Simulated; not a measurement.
# K4O6Pb4, a composed functional: a self-consistent calculation at fixed positions

Program: an electronic-structure code (development build), plane waves with its own PAW datasets. The cell is strained, with displaced atoms. It was generated, and needn't be a real material.

## Input

Lengths are in Å, energies in eV and positions fractional. Keys for the starting density, mixing and convergence are left out.

```yaml
crystal:
  lattice:
    - [-4.148468, 4.330519, 4.318478]
    - [4.220987, -4.295738, 4.356217]
    - [3.901771, 4.049041, -4.283697]
  atoms:
    - { symbol: K, position: [0.046802, 0.055636, 0.024685] }
    - { symbol: K, position: [0.5106, 0.990323, 0.460732] }
    - { symbol: K, position: [0.440981, 0.488296, 0.991825] }
    - { symbol: K, position: [0.036911, 0.496338, 0.534353] }
    - { symbol: O, position: [0.273602, 0.536841, 0.297834] }
    - { symbol: O, position: [0.718972, 0.948325, 0.194648] }
    - { symbol: O, position: [0.295126, 0.227784, 0.565461] }
    - { symbol: O, position: [0.203732, 0.77044, 0.968455] }
    - { symbol: O, position: [0.53685, 0.303751, 0.252447] }
    - { symbol: O, position: [0.940073, 0.193485, 0.742783] }
    - { symbol: Pb, position: [0.49893, 0.495985, 0.480882] }
    - { symbol: Pb, position: [0.522002, 0.995167, 0.981376] }
    - { symbol: Pb, position: [0.002157, 0.492859, 0.99184] }
    - { symbol: Pb, position: [0.988361, 0.991509, 0.483601] }
kpoints:
  mp_grid: { grid: [3, 3, 3], shift: [0.5, 0.0, 0.0] }
magnetization:
  spin_polarized: false
scf:
  occupations: { method: fermi_dirac }
  lower_state_search: "off"
hamiltonian:
  pseudopotentials: { kind: paw }
  xc:
    exchange: { pbe: { weight: 1.0, kappa: 1.234, mu: 0.2425 } }
    correlation: pbe
basis:
  ecutwfc: 420
```

## Result

- Free energy: -57442.3054 eV per cell, -4103.0218 eV per atom (its zero depends on the PAW datasets)
- Energy extrapolated to zero smearing: -57442.3054 eV per cell
- Valence electrons: 128
- k-points at the start of the run: 14
- Spin: not polarised

Electrons near each atom are the smooth valence density's integral over a sphere (radii in Å: K 1.40, O 0.95, Pb 1.40). The spheres may overlap, only waves up to 11 Å⁻¹ are summed, and the values aren't ionic charges.

| Atom | Electrons |
|---|---|
| K 1 | 7.90 |
| K 2 | 7.89 |
| K 3 | 7.92 |
| K 4 | 7.89 |
| O 5 | 5.75 |
| O 6 | 5.74 |
| O 7 | 5.61 |
| O 8 | 5.60 |
| O 9 | 5.75 |
| O 10 | 5.73 |
| Pb 11 | 12.60 |
| Pb 12 | 12.22 |
| Pb 13 | 12.19 |
| Pb 14 | 12.23 |

Long-wave Fourier components of the smooth valence density, as the integral over the cell of the density times exp(-iG·r), in electrons:

| h k l | d, Å | Re | Im |
|---|---|---|---|
| 1 0 0 | 6.049 | -2.18 | -11.5 |
| 1 -1 0 | 6.007 | 0.94 | 14.6 |
| 0 1 -1 | 5.995 | -1.02 | 6.86 |
| 0 1 0 | 5.977 | 1.04 | -10.1 |
| 1 0 -1 | 5.873 | 0.74 | -13.5 |
| 0 0 1 | 5.657 | 0.57 | -8.86 |
| 1 1 -1 | 4.337 | -23.7 | 1.03 |
| 1 -1 1 | 4.184 | -22.7 | -2.14 |
| 1 -1 -1 | 4.056 | -22.8 | 5.93 |
| 0 2 -1 | 3.527 | -8.13 | 12.2 |
| 2 0 -1 | 3.505 | 4.02 | -10.5 |
| 1 -2 1 | 3.490 | -6.10 | -5.79 |
| 2 -1 0 | 3.490 | -6.53 | 4.40 |
| 1 1 0 | 3.473 | 3.68 | 13.1 |

This state isn't known to be the ground state.
